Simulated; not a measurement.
# Rh2KB2, LDA: a self-consistent calculation at fixed positions

Program: an electronic-structure code (development build), plane waves with its own PAW datasets. The cell is a crystal's, with a point defect. It was generated, and needn't be a real material.

## Input

Lengths are in Å, energies in eV and positions fractional. Keys for the starting density, mixing and convergence are left out.

```yaml
crystal:
  lattice:
    - [0.091975, 3.978637, 0.012492]
    - [3.717922, 0.091975, -0.248963]
    - [2.262654, 2.017357, -5.684225]
  atoms:
    - { symbol: Rh, position: [0.745257, 0.267979, 0.502971] }
    - { symbol: Rh, position: [0.225521, 0.744388, 0.510634] }
    - { symbol: K, position: [0.999191, 0.01417, 0.988485] }
    - { symbol: B, position: [0.31756, 0.307599, 0.377935] }
    - { symbol: B, position: [0.696787, 0.661034, 0.645983] }
kpoints:
  mp_grid: { grid: [5, 5, 3], shift: [0.0, 0.0, 0.0] }
magnetization:
  spin_polarized: false
scf:
  occupations: { method: fermi_dirac }
  lower_state_search: "off"
hamiltonian:
  pseudopotentials: { kind: paw }
  xc: lda
basis:
  ecutwfc: 420
```

## Result

- Free energy: -14353.6113 eV per cell, -2870.7223 eV per atom (its zero depends on the PAW datasets)
- Energy extrapolated to zero smearing: -14353.5754 eV per cell
- Valence electrons: 49
- k-points at the start of the run: 38
- Spin: not polarised

Electrons near each atom are the smooth valence density's integral over a sphere (radii in Å: Rh 1.40, K 1.40, B 1.15). The spheres may overlap, only waves up to 11 Å⁻¹ are summed, and the values aren't ionic charges.

| Atom | Electrons |
|---|---|
| Rh 1 | 16.82 |
| Rh 2 | 16.89 |
| K 3 | 7.90 |
| B 4 | 3.18 |
| B 5 | 3.13 |

Long-wave Fourier components of the smooth valence density, as its integral over the cell times exp(-iG·r), in electrons:

| h k l | d, Å | Re | Im |
|---|---|---|---|
| 0 0 1 | 5.529 | -25.2 | 2.02 |
| 1 0 0 | 3.754 | 6.26 | 0.23 |
| 1 0 1 | 3.727 | 3.44 | 0.60 |
| 0 1 1 | 3.648 | 5.86 | -0.23 |
| 0 1 0 | 3.371 | 2.49 | -0.56 |
| 0 1 2 | 2.798 | 6.38 | 0.21 |
| 1 1 1 | 2.773 | -12.8 | -0.31 |
| 0 0 2 | 2.765 | 23.9 | -0.99 |
| 1 0 -1 | 2.718 | 5.01 | -0.46 |
| 1 0 2 | 2.688 | 6.84 | 0.25 |
| 1 -1 0 | 2.642 | -12.3 | -2.43 |
| 1 1 2 | 2.574 | 21.3 | -0.21 |
| 1 -1 -1 | 2.483 | 20.2 | 3.32 |
| 0 1 -1 | 2.453 | 7.40 | -0.33 |

This state isn't known to be the ground state.
